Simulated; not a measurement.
# Na4O8S2, r2SCAN: a self-consistent calculation at fixed positions

Program: an electronic-structure code (development build), plane waves with its own PAW datasets. The cell matches entry 2107319 of the Crystallography Open Database, at 1.033 times its volume per atom.

## Input

Lengths are in Å, energies in eV and positions fractional. Keys for the starting density, mixing and convergence are left out.

```yaml
crystal:
  lattice:
    - [2.8441167, 4.53166435, 0.0]
    - [2.8441167, -4.53166435, 0.0]
    - [0.0, 0.0, -7.04908719]
  atoms:
    - { symbol: Na, position: [0.0, 0.0, 0.0] }
    - { symbol: Na, position: [0.0, 0.0, 0.5] }
    - { symbol: O, position: [0.2546, 0.7454, 0.9213] }
    - { symbol: O, position: [0.7454, 0.2546, 0.4213] }
    - { symbol: O, position: [0.7454, 0.2546, 0.0787] }
    - { symbol: O, position: [0.2546, 0.7454, 0.5787] }
    - { symbol: O, position: [0.6597, 0.7687, 0.75] }
    - { symbol: O, position: [0.3403, 0.2313, 0.25] }
    - { symbol: O, position: [0.7687, 0.6597, 0.25] }
    - { symbol: O, position: [0.2313, 0.3403, 0.75] }
    - { symbol: Na, position: [0.6893, 0.3107, 0.75] }
    - { symbol: Na, position: [0.3107, 0.6893, 0.25] }
    - { symbol: S, position: [0.34926, 0.65074, 0.75] }
    - { symbol: S, position: [0.65074, 0.34926, 0.25] }
kpoints:
  mp_grid: { grid: [4, 4, 3], shift: [0.5, 0.5, 0.0] }
magnetization:
  spin_polarized: false
scf:
  occupations: { method: fermi_dirac }
  lower_state_search: "off"
hamiltonian:
  pseudopotentials: { kind: paw }
  xc: r2scan
basis:
  ecutwfc: 500
```

## Result

- Free energy: -12321.3994 eV per cell, -880.1000 eV per atom (its zero depends on the PAW datasets)
- Energy extrapolated to zero smearing: -12321.3994 eV per cell
- Valence electrons: 96
- k-points at the start of the run: 12
- Spin: not polarised

Electrons near each atom are the smooth valence density's integral over a sphere (radii in Å: Na 1.40, O 0.95, S 1.32). The spheres may overlap, only waves up to 11 Å⁻¹ are summed, and the values aren't ionic charges.

| Atom | Electrons |
|---|---|
| Na 1 | 8.31 |
| Na 2 | 8.31 |
| O 3 | 5.97 |
| O 4 | 5.97 |
| O 5 | 5.97 |
| O 6 | 5.97 |
| O 7 | 5.95 |
| O 8 | 5.95 |
| O 9 | 5.95 |
| O 10 | 5.95 |
| Na 11 | 8.25 |
| Na 12 | 8.25 |
| S 13 | 9.96 |
| S 14 | 9.96 |

Long-wave Fourier components of the smooth valence density, as its integral over the cell times exp(-iG·r), in electrons:

| h k l | d, Å | Re | Im |
|---|---|---|---|
| 0 1 0 | 4.818 | -0.07 | 0.00 |
| 1 0 0 | 4.818 | -0.07 | 0.00 |
| 1 -1 0 | 4.532 | -2.97 | 0.00 |
| 0 1 1 | 3.978 | -3.09 | 0.00 |
| 0 1 -1 | 3.978 | 3.09 | 0.00 |
| 1 0 1 | 3.978 | 3.09 | 0.00 |
| 1 0 -1 | 3.978 | -3.09 | 0.00 |
| 1 -1 1 | 3.812 | -9.33 | 0.00 |
| 1 -1 -1 | 3.812 | 9.33 | 0.00 |
| 0 0 2 | 3.525 | -14.3 | 0.00 |
| 0 1 2 | 2.845 | 23.7 | 0.00 |
| 0 1 -2 | 2.845 | 23.7 | 0.00 |
| 1 0 2 | 2.845 | 23.7 | 0.00 |
| 1 0 -2 | 2.845 | 23.7 | 0.00 |

This state isn't known to be the ground state.
